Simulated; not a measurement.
# Na2Sc2O4, PBEsol: a self-consistent calculation at fixed positions

Program: an electronic-structure code (development build), plane waves with its own PAW datasets. The cell is strained, with displaced atoms. It was generated, and needn't be a real material.

## Input

Lengths are in Å, energies in eV and positions fractional. Keys for the starting density, mixing and convergence are left out.

```yaml
crystal:
  lattice:
    - [4.666696, 2.836478, 0.124675]
    - [-1.500019, 2.740269, -0.036777]
    - [1.693848, 0.95259, 5.651905]
  atoms:
    - { symbol: Na, position: [0.992586, 0.452818, 0.490746] }
    - { symbol: Na, position: [0.47462, 0.986094, 0.488681] }
    - { symbol: Sc, position: [0.029628, 0.994809, 0.008078] }
    - { symbol: Sc, position: [0.504708, 0.539094, 0.985874] }
    - { symbol: O, position: [0.275401, 0.516384, 0.74206] }
    - { symbol: O, position: [0.722035, 0.1188, 0.757146] }
    - { symbol: O, position: [0.280738, 0.00774, 0.161151] }
    - { symbol: O, position: [0.802368, 0.536865, 0.190225] }
kpoints:
  mp_grid: { grid: [4, 6, 3], shift: [0.0, 0.5, 0.0] }
magnetization:
  spin_polarized: false
scf:
  occupations: { method: fermi_dirac }
  lower_state_search: "off"
hamiltonian:
  pseudopotentials: { kind: paw }
  xc: pbesol
basis:
  ecutwfc: 420
```

## Result

- Free energy: -9428.9994 eV per cell, -1178.6249 eV per atom (its zero depends on the PAW datasets)
- Energy extrapolated to zero smearing: -9428.9994 eV per cell
- Valence electrons: 64
- k-points at the start of the run: 36
- Spin: not polarised

Electrons near each atom are the smooth valence density's integral over a sphere (radii in Å: Na 1.40, Sc 1.40, O 0.95). The spheres may overlap, only waves up to 11 Å⁻¹ are summed, and the values aren't ionic charges.

| Atom | Electrons |
|---|---|
| Na 1 | 8.54 |
| Na 2 | 8.57 |
| Sc 3 | 10.25 |
| Sc 4 | 10.32 |
| O 5 | 5.64 |
| O 6 | 5.67 |
| O 7 | 5.81 |
| O 8 | 5.69 |

Long-wave Fourier components of the smooth valence density, as the integral over the cell of the density times exp(-iG·r), in electrons:

| h k l | d, Å | Re | Im |
|---|---|---|---|
| 0 0 1 | 5.605 | 6.97 | 0.72 |
| 1 0 0 | 5.118 | -1.19 | -2.38 |
| 1 0 1 | 4.672 | 0.05 | -4.57 |
| 1 0 -1 | 3.258 | -0.20 | 2.45 |
| 0 1 0 | 3.120 | -0.64 | -1.45 |
| 1 0 2 | 2.922 | -1.12 | -4.96 |
| 0 0 2 | 2.802 | 10.9 | -4.84 |
| 0 1 -1 | 2.755 | -2.02 | 4.83 |
| 1 1 0 | 2.726 | -0.80 | -6.27 |
| 2 0 1 | 2.710 | -0.58 | -5.47 |
| 0 1 1 | 2.698 | 4.03 | 1.21 |
| 1 1 1 | 2.626 | 7.43 | 4.99 |
| 1 -1 0 | 2.606 | -5.57 | -0.53 |
| 1 -1 1 | 2.564 | 8.61 | -5.95 |

This state isn't known to be the ground state.
